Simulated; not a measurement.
# Pu2B4, r2SCAN: a self-consistent calculation at fixed positions

Program: an electronic-structure code (development build), plane waves with its own PAW datasets. The cell matches entry 1510812 of the Crystallography Open Database, at 1.017 times its volume per atom.

## Input

Lengths are in Å, energies in eV and positions fractional. Keys for the starting density, mixing and convergence are left out.

```yaml
crystal:
  lattice:
    - [3.20387855, 0.0, 3.97101149]
    - [-1.60193928, 2.77464008, 0.0]
    - [3.20387855, 0.0, -3.97101149]
  atoms:
    - { symbol: Pu, position: [0.0, 0.0, 0.0], spin: 5.0 }
    - { symbol: Pu, position: [0.5, 0.0, 0.5], spin: -5.0 }
    - { symbol: B, position: [0.41665, 0.6667, 0.91665], spin: 0.0 }
    - { symbol: B, position: [0.91665, 0.6667, 0.41665], spin: 0.0 }
    - { symbol: B, position: [0.0833, 0.3333, 0.5833], spin: 0.0 }
    - { symbol: B, position: [0.5833, 0.3333, 0.0833], spin: 0.0 }
kpoints:
  mp_grid: { grid: [4, 6, 4], shift: [0.5, 0.5, 0.5] }
magnetization:
  spin_polarized: true
scf:
  occupations: { method: fermi_dirac }
hamiltonian:
  pseudopotentials: { kind: paw }
  xc: r2scan
basis:
  ecutwfc: 500
```

## Result

- Free energy: -30786.1288 eV per cell, -5131.0215 eV per atom (its zero depends on the PAW datasets)
- Energy extrapolated to zero smearing: -30786.0560 eV per cell
- Valence electrons: 44
- k-points at the start of the run: 48 (the crystal's symmetry wasn't imposed)
- Spin: collinear
- Total spin moment of the cell: about 0.0 μB

Electrons near each atom are the smooth valence density's integral over a sphere (radii in Å: Pu 1.40, B 1.15). The spheres may overlap, only waves up to 11 Å⁻¹ are summed, and the values aren't ionic charges. The spin moments are the program's own, from other spheres that don't overlap.

| Atom | Electrons | Spin moment, μB |
|---|---|---|
| Pu 1 | 13.48 | 4.13 |
| Pu 2 | 13.48 | -4.13 |
| B 3 | 3.12 | 0.00 |
| B 4 | 3.12 | 0.00 |
| B 5 | 3.12 | 0.00 |
| B 6 | 3.12 | 0.00 |

Long-wave Fourier components of the smooth valence density, as the integral over the cell of the density times exp(-iG·r), in electrons:

| h k l | d, Å | Re | Im |
|---|---|---|---|
| 1 0 -1 | 3.971 | 12.2 | 0.00 |
| 1 -1 1 | 2.775 | 10.6 | 0.00 |
| 1 0 1 | 2.775 | 10.6 | 0.00 |
| 0 1 0 | 2.775 | 10.6 | 0.00 |
| 0 1 -2 | 2.274 | 10.8 | 0.00 |
| 2 -1 0 | 2.274 | 10.8 | 0.00 |
| 0 0 2 | 2.274 | 10.8 | 0.00 |
| 2 0 0 | 2.274 | 10.8 | 0.00 |
| 1 1 -1 | 2.274 | 10.8 | 0.00 |
| 1 -1 -1 | 2.274 | 10.8 | 0.00 |
| 2 0 -2 | 1.986 | 8.50 | 0.00 |
| 1 1 -3 | 1.615 | 3.02 | 0.00 |
| 3 -1 -1 | 1.615 | 3.02 | 0.00 |
| 1 0 -3 | 1.615 | 3.04 | 0.00 |

This state isn't known to be the ground state. An open f shell has many self-consistent states, and a run often ends in a higher one.
